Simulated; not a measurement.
# Si5CdTa3, a composed functional: a self-consistent calculation at fixed positions

Program: an electronic-structure code (development build), plane waves with its own PAW datasets. The cell is a crystal's, with a point defect. It was generated, and needn't be a real material.

## Input

Lengths are in Å, energies in eV and positions fractional. Keys for the starting density, mixing and convergence are left out.

```yaml
crystal:
  lattice:
    - [5.011183, -0.02271, 0.007241]
    - [-2.525259, 4.334635, 0.004579]
    - [0.00994, 0.012997, 6.875262]
  atoms:
    - { symbol: Si, position: [0.169056, 0.33867, 0.504812] }
    - { symbol: Si, position: [0.842756, 0.18703, 0.834989] }
    - { symbol: Si, position: [0.669547, 0.833326, 0.165028] }
    - { symbol: Si, position: [0.836072, 0.684384, 0.510492] }
    - { symbol: Cd, position: [0.157136, 0.822233, 0.833694] }
    - { symbol: Si, position: [0.335965, 0.179063, 0.170509] }
    - { symbol: Ta, position: [0.488749, 0.98661, 0.514911] }
    - { symbol: Ta, position: [0.492367, 0.499856, 0.833233] }
    - { symbol: Ta, position: [0.987744, 0.496099, 0.156789] }
kpoints:
  mp_grid: { grid: [4, 4, 3], shift: [0.5, 0.5, 0.0] }
magnetization:
  spin_polarized: false
scf:
  occupations: { method: fermi_dirac }
  lower_state_search: "off"
hamiltonian:
  pseudopotentials: { kind: paw }
  xc:
    exchange: { pbe: { weight: 1.0, kappa: 0.851, mu: 0.1324 } }
    correlation: pbe
basis:
  ecutwfc: 420
```

## Result

- Free energy: -40708.3488 eV per cell, -4523.1499 eV per atom (its zero depends on the PAW datasets)
- Energy extrapolated to zero smearing: -40708.2938 eV per cell
- Valence electrons: 79
- k-points at the start of the run: 24
- Spin: not polarised

Electrons near each atom are the smooth valence density's integral over a sphere (radii in Å: Si 1.40, Cd 1.40, Ta 1.40). The spheres may overlap, only waves up to 11 Å⁻¹ are summed, and the values aren't ionic charges.

| Atom | Electrons |
|---|---|
| Si 1 | 3.36 |
| Si 2 | 3.46 |
| Si 3 | 3.32 |
| Si 4 | 3.37 |
| Cd 5 | 19.26 |
| Si 6 | 3.33 |
| Ta 7 | 11.16 |
| Ta 8 | 11.21 |
| Ta 9 | 11.17 |

Long-wave Fourier components of the smooth valence density, as its integral over the cell times exp(-iG·r), in electrons:

| h k l | d, Å | Re | Im |
|---|---|---|---|
| 0 0 1 | 6.875 | 8.29 | 14.8 |
| 1 -1 0 | 4.353 | -14.0 | -12.0 |
| 0 1 0 | 4.323 | -1.17 | 13.2 |
| 1 0 0 | 4.319 | 1.06 | -12.1 |
| 1 -1 1 | 3.679 | 11.8 | -2.03 |
| 1 -1 -1 | 3.677 | -7.09 | -10.0 |
| 0 1 1 | 3.666 | -21.3 | 10.5 |
| 1 0 1 | 3.664 | 21.1 | -9.69 |
| 0 1 -1 | 3.654 | 0.31 | -0.21 |
| 1 0 -1 | 3.650 | -0.01 | 0.07 |
| 0 0 2 | 3.438 | -5.81 | 9.29 |
| 1 -1 2 | 2.699 | 5.72 | 9.76 |
| 1 -1 -2 | 2.697 | -10.8 | 0.57 |
| 0 1 2 | 2.696 | -2.34 | -0.85 |

This state isn't known to be the ground state.
